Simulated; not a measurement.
# EuBi2Zn2, r2SCAN: a self-consistent calculation at fixed positions

Program: an electronic-structure code (development build), plane waves with its own PAW datasets. The cell is a known structure type with other elements put in, at an estimated volume. It was generated, and needn't be a real material.

## Input

Lengths are in Å, energies in eV and positions fractional. Keys for the starting density, mixing and convergence are left out.

```yaml
crystal:
  lattice:
    - [4.808761, 0.0, 0.0]
    - [-2.404381, 4.164513, 0.0]
    - [0.0, 0.0, 7.897531]
  atoms:
    - { symbol: Eu, position: [0.0, 0.0, 0.0] }
    - { symbol: Bi, position: [0.6667, 0.3333, 0.24992] }
    - { symbol: Bi, position: [0.3333, 0.6667, 0.75008] }
    - { symbol: Zn, position: [0.6667, 0.3333, 0.6276] }
    - { symbol: Zn, position: [0.3333, 0.6667, 0.3724] }
kpoints:
  mp_grid: { grid: [4, 4, 3], shift: [0.0, 0.0, 0.0] }
magnetization:
  spin_polarized: false
scf:
  occupations: { method: gaussian, width: 0.2616 }
  lower_state_search: standard
hamiltonian:
  pseudopotentials: { kind: paw }
  xc: r2scan
basis:
  ecutwfc: 500
```

## Result

- Free energy: -40247.6307 eV per cell, -8049.5261 eV per atom (its zero depends on the PAW datasets)
- Energy extrapolated to zero smearing: -40247.5513 eV per cell
- Valence electrons: 71
- k-points at the start of the run: 26 (the crystal's symmetry wasn't imposed)
- Spin: not polarised

Electrons near each atom are the smooth valence density's integral over a sphere (radii in Å: Eu 1.40, Bi 1.40, Zn 1.40). The spheres may overlap, only waves up to 11 Å⁻¹ are summed, and the values aren't ionic charges.

| Atom | Electrons |
|---|---|
| Eu 1 | 14.63 |
| Bi 2 | 12.92 |
| Bi 3 | 12.92 |
| Zn 4 | 10.96 |
| Zn 5 | 10.96 |

Long-wave Fourier components of the smooth valence density, as its integral over the cell times exp(-iG·r), in electrons:

| h k l | d, Å | Re | Im |
|---|---|---|---|
| 0 0 1 | 7.897 | -0.42 | 0.00 |
| 0 1 0 | 4.165 | -8.18 | 0.00 |
| 1 -1 0 | 4.165 | -8.20 | 0.00 |
| 1 0 0 | 4.165 | -8.18 | 0.00 |
| 0 0 2 | 3.949 | -9.21 | 0.00 |
| 0 1 1 | 3.684 | 12.5 | 0.00 |
| 0 1 -1 | 3.684 | 22.8 | 0.00 |
| 1 -1 1 | 3.684 | 12.6 | 0.00 |
| 1 -1 -1 | 3.684 | 22.8 | 0.00 |
| 1 0 1 | 3.684 | 22.8 | 0.00 |
| 1 0 -1 | 3.684 | 12.5 | 0.00 |
| 0 1 2 | 2.865 | 2.85 | 0.00 |
| 0 1 -2 | 2.865 | 31.3 | 0.00 |
| 1 -1 2 | 2.865 | 2.87 | 0.00 |

This state isn't known to be the ground state.
